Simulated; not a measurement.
# Zr4S4, r2SCAN: a self-consistent calculation at fixed positions

Program: an electronic-structure code (development build), plane waves with its own PAW datasets. The cell is disordered. It was generated, and needn't be a real material.

## Input

Lengths are in Å, energies in eV and positions fractional. Keys for the starting density, mixing and convergence are left out.

```yaml
crystal:
  lattice:
    - [5.890721, -0.703823, -0.549294]
    - [0.210601, 4.823344, -0.258183]
    - [-0.065957, -0.071034, 5.312003]
  atoms:
    - { symbol: Zr, position: [0.566692, 0.290912, 0.033278] }
    - { symbol: Zr, position: [0.431037, 0.908421, 0.434987] }
    - { symbol: Zr, position: [0.063319, 0.125089, 0.896762] }
    - { symbol: Zr, position: [0.777827, 0.493765, 0.57065] }
    - { symbol: S, position: [0.738946, 0.805413, 0.051633] }
    - { symbol: S, position: [0.939708, 0.041247, 0.379713] }
    - { symbol: S, position: [0.26021, 0.389483, 0.383762] }
    - { symbol: S, position: [0.377954, 0.767846, 0.897234] }
kpoints:
  mp_grid: { grid: [3, 4, 4], shift: [0.0, 0.0, 0.5] }
magnetization:
  spin_polarized: false
scf:
  occupations: { method: methfessel_paxton, width: 0.1036 }
  lower_state_search: "off"
hamiltonian:
  pseudopotentials: { kind: paw }
  xc: r2scan
basis:
  ecutwfc: 500
```

## Result

- Free energy: -20407.2492 eV per cell, -2550.9062 eV per atom (its zero depends on the PAW datasets)
- Energy extrapolated to zero smearing: -20407.2497 eV per cell
- Valence electrons: 72
- k-points at the start of the run: 24
- Spin: not polarised

Electrons near each atom are the smooth valence density's integral over a sphere (radii in Å: Zr 1.40, S 1.32). The spheres may overlap, only waves up to 11 Å⁻¹ are summed, and the values aren't ionic charges.

| Atom | Electrons |
|---|---|
| Zr 1 | 10.23 |
| Zr 2 | 10.05 |
| Zr 3 | 10.03 |
| Zr 4 | 10.05 |
| S 5 | 5.74 |
| S 6 | 5.59 |
| S 7 | 5.47 |
| S 8 | 5.61 |

Long-wave Fourier components of the smooth valence density, as its integral over the cell times exp(-iG·r), in electrons:

| h k l | d, Å | Re | Im |
|---|---|---|---|
| 1 0 0 | 5.909 | -6.77 | 4.16 |
| 0 0 1 | 5.270 | 0.87 | -0.85 |
| 0 1 0 | 4.809 | 5.32 | -6.01 |
| 1 0 -1 | 4.163 | 0.28 | -5.51 |
| 1 -1 0 | 3.880 | 2.43 | -2.45 |
| 1 0 1 | 3.737 | -1.53 | 5.22 |
| 0 1 -1 | 3.693 | 3.97 | -3.60 |
| 1 1 0 | 3.596 | 2.79 | -12.6 |
| 0 1 1 | 3.427 | 4.23 | -8.41 |
| 1 1 -1 | 3.155 | -0.95 | 4.81 |
| 1 -1 -1 | 3.140 | 5.92 | -0.31 |
| 1 -1 1 | 3.109 | 9.83 | 0.57 |
| 2 0 0 | 2.954 | 2.98 | 2.31 |
| 1 1 1 | 2.815 | 14.0 | 9.26 |

This state isn't known to be the ground state.
